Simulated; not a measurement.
# Br4S4, PBE: a self-consistent calculation at fixed positions

Program: an electronic-structure code (development build), plane waves with its own PAW datasets. The cell matches entry 7222753 of the Crystallography Open Database, at 1.040 times its volume per atom.

## Input

Lengths are in Å, energies in eV and positions fractional. Keys for the starting density, mixing and convergence are left out.

```yaml
crystal:
  lattice:
    - [-13.667973, 0.0, 0.0]
    - [0.0, -3.438777, 2.657098]
    - [0.0, 3.438777, 2.657098]
  atoms:
    - { symbol: Br, position: [0.83814, 0.94333, 0.05667] }
    - { symbol: Br, position: [0.16186, 0.05667, 0.94333] }
    - { symbol: Br, position: [0.66186, 0.44333, 0.55667] }
    - { symbol: Br, position: [0.33814, 0.55667, 0.44333] }
    - { symbol: S, position: [0.9532, 0.1903, 0.4087] }
    - { symbol: S, position: [0.0468, 0.4087, 0.1903] }
    - { symbol: S, position: [0.5468, 0.6903, 0.9087] }
    - { symbol: S, position: [0.4532, 0.9087, 0.6903] }
kpoints:
  mp_grid: { grid: [2, 4, 4], shift: [0.0, 0.5, 0.5] }
magnetization:
  spin_polarized: false
scf:
  occupations: { method: fermi_dirac, width: 0.0105 }
  lower_state_search: "off"
hamiltonian:
  pseudopotentials: { kind: paw }
  xc: pbe
basis:
  ecutwfc: 420
```

## Result

- Free energy: -14741.1540 eV per cell, -1842.6442 eV per atom (its zero depends on the PAW datasets)
- Energy extrapolated to zero smearing: -14741.1540 eV per cell
- Valence electrons: 52
- k-points at the start of the run: 12
- Spin: not polarised

Electrons near each atom are the smooth valence density's integral over a sphere (radii in Å: Br 1.40, S 1.32). The spheres may overlap, only waves up to 11 Å⁻¹ are summed, and the values aren't ionic charges.

| Atom | Electrons |
|---|---|
| Br 1 | 6.03 |
| Br 2 | 6.03 |
| Br 3 | 6.03 |
| Br 4 | 6.03 |
| S 5 | 5.42 |
| S 6 | 5.42 |
| S 7 | 5.42 |
| S 8 | 5.42 |

Long-wave Fourier components of the smooth valence density, as its integral over the cell times exp(-iG·r), in electrons:

| h k l | d, Å | Re | Im |
|---|---|---|---|
| 2 0 0 | 6.834 | 6.23 | 0.00 |
| 1 0 1 | 4.019 | 4.93 | -10.2 |
| 1 0 -1 | 4.019 | 4.93 | 10.2 |
| 1 1 0 | 4.019 | 4.93 | -10.2 |
| 1 -1 0 | 4.019 | 4.93 | 10.2 |
| 2 0 1 | 3.581 | 3.20 | -4.11 |
| 2 0 -1 | 3.581 | -3.20 | -4.11 |
| 2 1 0 | 3.581 | -3.20 | 4.11 |
| 2 -1 0 | 3.581 | 3.20 | 4.11 |
| 0 1 -1 | 3.439 | 12.9 | 0.00 |
| 4 0 0 | 3.417 | -3.66 | 0.00 |
| 1 1 -1 | 3.335 | -10.6 | 0.00 |
| 1 -1 1 | 3.335 | 10.6 | 0.00 |
| 3 0 1 | 3.090 | -12.6 | -4.90 |

This state isn't known to be the ground state.
